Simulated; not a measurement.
# Eu2S4, revPBE +U: a self-consistent calculation at fixed positions

Program: an electronic-structure code (development build), plane waves with its own PAW datasets. The cell is a known structure type with other elements put in, at an estimated volume. It was generated, and needn't be a real material.

## Input

Lengths are in Å, energies in eV and positions fractional. Keys for the starting density, mixing and convergence are left out.

```yaml
crystal:
  lattice:
    - [0.0, 4.041063, 4.041063]
    - [4.041063, 0.0, 4.041063]
    - [4.041063, 4.041063, 0.0]
  atoms:
    - { symbol: Eu, position: [0.0, 0.0, 0.0], spin: 7, spin_axis: [-0.42701, -0.901, -0.07659] }
    - { symbol: Eu, position: [0.25, 0.25, 0.25], spin: 7, spin_axis: [-0.67663, -0.66553, 0.31502] }
    - { symbol: S, position: [0.625, 0.625, 0.625] }
    - { symbol: S, position: [0.125, 0.625, 0.625] }
    - { symbol: S, position: [0.625, 0.625, 0.125] }
    - { symbol: S, position: [0.625, 0.125, 0.625] }
kpoints:
  mp_grid: { grid: [4, 4, 4], shift: [0.0, 0.0, 0.0] }
magnetization:
  noncollinear: true
  spin_orbit: false
scf:
  occupations: { method: gaussian, width: 0.2841 }
hamiltonian:
  pseudopotentials: { kind: paw }
  xc: revpbe
  hubbard:
    projectors: all-electron-ortho-atomic
    sites: [{ species: Eu, l: f, u_eff: 6.96 }]
basis:
  ecutwfc: 420
```

## Result

- Free energy: -21168.5332 eV per cell, -3528.0889 eV per atom (its zero depends on the PAW datasets)
- Energy extrapolated to zero smearing: -21168.4625 eV per cell
- Valence electrons: 58
- k-points at the start of the run: 64
- Spin: spinor wavefunctions
- Total spin moment of the cell: about (-8.0, -11.4, 1.7) μB

Electrons near each atom are the smooth valence density's integral over a sphere (radii in Å: Eu 1.40, S 1.32). The spheres may overlap, only waves up to 11 Å⁻¹ are summed, and the values aren't ionic charges. The spin moments are the program's own, under a smooth weight round each atom that overlaps its neighbours', so an atom can show some of a neighbour's spin and they needn't add up to the total.

| Atom | Electrons | Spin moment (x, y, z), μB |
|---|---|---|
| Eu 1 | 14.81 | -3.77, -5.35, 0.81 |
| Eu 2 | 14.81 | -3.77, -5.35, 0.81 |
| S 3 | 5.13 | 0.03, 0.04, -0.01 |
| S 4 | 5.13 | 0.03, 0.04, -0.01 |
| S 5 | 5.13 | 0.03, 0.04, -0.01 |
| S 6 | 5.13 | 0.03, 0.04, -0.01 |

Eigenvalues of the Hubbard occupation matrices (spin and orbital together):

- Eu 1 4f: 0.00 0.00 0.00 0.00 0.00 0.00 0.00 0.99 1.00 1.00 1.00 1.00 1.00 1.00
- Eu 2 4f: 0.00 0.00 0.00 0.00 0.00 0.00 0.00 0.99 1.00 1.00 1.00 1.00 1.00 1.00

Long-wave Fourier components of the smooth valence density, as its integral over the cell times exp(-iG·r), in electrons:

| h k l | d, Å | Re | Im |
|---|---|---|---|
| 0 0 1 | 4.666 | 6.83 | -6.83 |
| 0 1 0 | 4.666 | 6.83 | -6.83 |
| 1 0 0 | 4.666 | 6.83 | -6.83 |
| 1 1 1 | 4.666 | 6.83 | 6.83 |
| 0 1 -1 | 2.857 | 18.5 | 0.00 |
| 1 0 -1 | 2.857 | 18.5 | 0.00 |
| 1 1 2 | 2.857 | 18.5 | 0.00 |
| 1 -1 0 | 2.857 | 18.5 | 0.00 |
| 1 2 1 | 2.857 | 18.5 | 0.00 |
| 2 1 1 | 2.857 | 18.5 | 0.00 |
| 0 1 2 | 2.437 | 10.4 | 10.4 |
| 0 2 1 | 2.437 | 10.4 | 10.4 |
| 1 0 2 | 2.437 | 10.4 | 10.4 |
| 1 1 -1 | 2.437 | 10.4 | -10.4 |

This state isn't known to be the ground state.
